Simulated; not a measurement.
# V4As4, a composed functional: a self-consistent calculation at fixed positions

Program: an electronic-structure code (development build), plane waves with its own PAW datasets. The cell is a known structure type with other elements put in, at an estimated volume. It was generated, and needn't be a real material.

## Input

Lengths are in Å, energies in eV and positions fractional. Keys for the starting density, mixing and convergence are left out.

```yaml
crystal:
  lattice:
    - [6.34046, 0.0, 0.0]
    - [0.0, 5.850302, 0.0]
    - [0.0, 0.0, 3.55237]
  atoms:
    - { symbol: V, position: [0.19, 0.01, 0.25] }
    - { symbol: V, position: [0.81, 0.99, 0.75] }
    - { symbol: V, position: [0.69, 0.49, 0.75] }
    - { symbol: V, position: [0.31, 0.51, 0.25] }
    - { symbol: As, position: [0.58, 0.2, 0.25] }
    - { symbol: As, position: [0.42, 0.8, 0.75] }
    - { symbol: As, position: [0.08, 0.3, 0.75] }
    - { symbol: As, position: [0.92, 0.7, 0.25] }
kpoints:
  mp_grid: { grid: [2, 2, 4], shift: [0, 0, 0] }
magnetization:
  spin_polarized: false
scf:
  occupations: { method: fermi_dirac }
hamiltonian:
  pseudopotentials: { kind: paw }
  xc:
    exchange: pbe
    correlation: pbe
    exx: { coeff: 0.127, omega: 0.257 }
basis:
  ecutwfc: 420
```

## Result

The hybrid ran on the mesh above. Its free energy and density were then corrected to a 3×3×5 mesh, by adding the change that a PBE run showed between the two meshes.

- Free energy: -31077.1615 eV per cell, -3884.6452 eV per atom (its zero depends on the PAW datasets)
- Valence electrons: 112
- k-points at the start of the run: 12
- Spin: not polarised

Electrons near each atom are the smooth valence density's integral over a sphere (radii in Å: V 1.40, As 1.40). The spheres may overlap, only waves up to 11 Å⁻¹ are summed, and the values aren't ionic charges.

| Atom | Electrons |
|---|---|
| V 1 | 12.21 |
| V 2 | 12.21 |
| V 3 | 12.21 |
| V 4 | 12.21 |
| As 5 | 14.29 |
| As 6 | 14.29 |
| As 7 | 14.29 |
| As 8 | 14.29 |

Long-wave Fourier components of the smooth valence density, as its integral over the cell times exp(-iG·r), in electrons:

| h k l | d, Å | Re | Im |
|---|---|---|---|
| 1 1 0 | 4.300 | 2.00 | 0.00 |
| 1 -1 0 | 4.300 | 2.00 | 0.00 |
| 2 0 0 | 3.170 | -2.79 | 0.00 |
| 1 0 1 | 3.099 | -11.8 | 0.00 |
| 1 0 -1 | 3.099 | 11.8 | 0.00 |
| 0 2 0 | 2.925 | 0.08 | 0.00 |
| 2 1 0 | 2.787 | -31.9 | 0.00 |
| 2 -1 0 | 2.787 | 31.9 | 0.00 |
| 1 1 1 | 2.739 | 30.7 | 0.00 |
| 1 1 -1 | 2.739 | -30.7 | 0.00 |
| 1 -1 1 | 2.739 | -30.7 | 0.00 |
| 1 -1 -1 | 2.739 | 30.7 | 0.00 |
| 1 2 0 | 2.656 | 6.96 | 0.00 |
| 1 -2 0 | 2.656 | -6.96 | 0.00 |

This state isn't known to be the ground state.
